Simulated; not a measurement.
# Ce2Pt2Pb4, PBE with spin-orbit coupling: a self-consistent calculation at fixed positions

Program: an electronic-structure code (development build), plane waves with its own PAW datasets. The cell is a known structure type with other elements put in, at an estimated volume. It was generated, and needn't be a real material.

## Input

Lengths are in Å, energies in eV and positions fractional. Keys for the starting density, mixing and convergence are left out.

```yaml
crystal:
  lattice:
    - [4.88521, 0.0, 0.0]
    - [2.442605, -9.523197, 0.0]
    - [0.0, 0.0, -4.828246]
  atoms:
    - { symbol: Ce, position: [0.107, 0.786, 0.75] }
    - { symbol: Ce, position: [0.893, 0.214, 0.25] }
    - { symbol: Pt, position: [0.316, 0.368, 0.75] }
    - { symbol: Pt, position: [0.684, 0.632, 0.25] }
    - { symbol: Pb, position: [0.749, 0.502, 0.75] }
    - { symbol: Pb, position: [0.251, 0.498, 0.25] }
    - { symbol: Pb, position: [0.457, 0.086, 0.75] }
    - { symbol: Pb, position: [0.543, 0.914, 0.25] }
kpoints:
  mp_grid: { grid: [4, 2, 4], shift: [0.0, 0.5, 0.0] }
magnetization:
  noncollinear: true
  spin_orbit: true
scf:
  occupations: { method: fermi_dirac }
hamiltonian:
  pseudopotentials: { kind: paw_fr }
  xc: pbe
basis:
  ecutwfc: 420
```

## Result

- Free energy: -86061.2215 eV per cell, -10757.6527 eV per atom (its zero depends on the PAW datasets)
- Energy extrapolated to zero smearing: -86060.9074 eV per cell
- Valence electrons: 116
- k-points at the start of the run: 12
- Spin: spinor wavefunctions, with every site's spin moment under 0.01 μB

Electrons near each atom are the smooth valence density's integral over a sphere (radii in Å: Ce 1.40, Pt 1.40, Pb 1.40). The spheres may overlap, only waves up to 11 Å⁻¹ are summed, and the values aren't ionic charges.

| Atom | Electrons |
|---|---|
| Ce 1 | 9.20 |
| Ce 2 | 9.20 |
| Pt 3 | 17.03 |
| Pt 4 | 17.03 |
| Pb 5 | 12.24 |
| Pb 6 | 12.24 |
| Pb 7 | 12.19 |
| Pb 8 | 12.19 |

Long-wave Fourier components of the smooth valence density, as its integral over the cell times exp(-iG·r), in electrons:

| h k l | d, Å | Re | Im |
|---|---|---|---|
| 0 1 0 | 9.523 | -22.0 | 0.00 |
| 0 2 0 | 4.762 | 14.6 | 0.00 |
| 1 0 0 | 4.732 | -20.2 | 0.00 |
| 1 1 0 | 4.732 | -20.2 | 0.00 |
| 0 1 1 | 4.306 | 16.9 | 0.00 |
| 0 1 -1 | 4.306 | -16.9 | 0.00 |
| 1 2 0 | 3.872 | 6.91 | 0.00 |
| 1 -1 0 | 3.872 | 6.91 | 0.00 |
| 0 2 1 | 3.390 | -13.4 | 0.00 |
| 0 2 -1 | 3.390 | 13.4 | 0.00 |
| 1 0 1 | 3.380 | 16.4 | 0.00 |
| 1 0 -1 | 3.380 | -16.4 | 0.00 |
| 1 1 1 | 3.380 | -16.4 | 0.00 |
| 1 1 -1 | 3.380 | 16.4 | 0.00 |

A later search on this cell and these settings reached a state 17 meV per atom lower, so the state above isn't the ground state. An open f shell has many self-consistent states, and a run often ends in a higher one.
